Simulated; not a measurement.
# P2O7Au2, r2SCAN: a self-consistent calculation at fixed positions

Program: an electronic-structure code (development build), plane waves with its own PAW datasets. The cell is a known structure type with other elements put in, at an estimated volume. It was generated, and needn't be a real material.

## Input

Lengths are in Å, energies in eV and positions fractional. Keys for the starting density, mixing and convergence are left out.

```yaml
crystal:
  lattice:
    - [3.553117, 4.225019, 0.0]
    - [3.553117, -4.225019, 0.0]
    - [1.538942, 0.0, -4.507708]
  atoms:
    - { symbol: P, position: [0.1998, 0.1998, 0.0883] }
    - { symbol: P, position: [0.8002, 0.8002, 0.9117] }
    - { symbol: O, position: [0.0, 0.0, 0.0] }
    - { symbol: O, position: [0.3568, 0.0502, 0.2708] }
    - { symbol: O, position: [0.9498, 0.6432, 0.7292] }
    - { symbol: O, position: [0.6432, 0.9498, 0.7292] }
    - { symbol: O, position: [0.0502, 0.3568, 0.2708] }
    - { symbol: O, position: [0.3759, 0.3759, 0.7839] }
    - { symbol: O, position: [0.6241, 0.6241, 0.2161] }
    - { symbol: Au, position: [0.3122, 0.6878, 0.5] }
    - { symbol: Au, position: [0.6878, 0.3122, 0.5] }
kpoints:
  mp_grid: { grid: [4, 4, 4], shift: [0.5, 0.5, 0.5] }
magnetization:
  spin_polarized: false
scf:
  occupations: { method: fermi_dirac, width: 0.0131 }
  lower_state_search: "off"
hamiltonian:
  pseudopotentials: { kind: paw }
  xc: r2scan
basis:
  ecutwfc: 500
```

## Result

- Free energy: -31820.8886 eV per cell, -2892.8081 eV per atom (its zero depends on the PAW datasets)
- Energy extrapolated to zero smearing: -31820.8856 eV per cell
- Valence electrons: 90
- k-points at the start of the run: 20
- Spin: not polarised

Electrons near each atom are the smooth valence density's integral over a sphere (radii in Å: P 1.39, O 0.95, Au 1.40). The spheres may overlap, only waves up to 11 Å⁻¹ are summed, and the values aren't ionic charges.

| Atom | Electrons |
|---|---|
| P 1 | 8.85 |
| P 2 | 8.85 |
| O 3 | 6.04 |
| O 4 | 5.89 |
| O 5 | 5.89 |
| O 6 | 5.89 |
| O 7 | 5.89 |
| O 8 | 5.92 |
| O 9 | 5.92 |
| Au 10 | 18.04 |
| Au 11 | 18.04 |

Long-wave Fourier components of the smooth valence density, as its integral over the cell times exp(-iG·r), in electrons:

| h k l | d, Å | Re | Im |
|---|---|---|---|
| 0 1 0 | 5.262 | -8.83 | 0.00 |
| 1 0 0 | 5.262 | -8.83 | 0.00 |
| 0 0 1 | 4.508 | -20.5 | 0.00 |
| 1 -1 0 | 4.225 | -7.26 | 0.00 |
| 0 1 1 | 3.952 | 8.49 | 0.00 |
| 1 0 1 | 3.952 | 8.49 | 0.00 |
| 1 1 0 | 3.363 | 11.3 | 0.00 |
| 1 1 1 | 3.244 | -40.6 | 0.00 |
| 1 -1 1 | 3.083 | 26.8 | 0.00 |
| 1 -1 -1 | 3.083 | 26.8 | 0.00 |
| 0 1 -1 | 3.062 | 17.8 | 0.00 |
| 1 0 -1 | 3.062 | 17.8 | 0.00 |
| 0 2 0 | 2.631 | -7.60 | 0.00 |
| 2 0 0 | 2.631 | -7.60 | 0.00 |

This state isn't known to be the ground state.
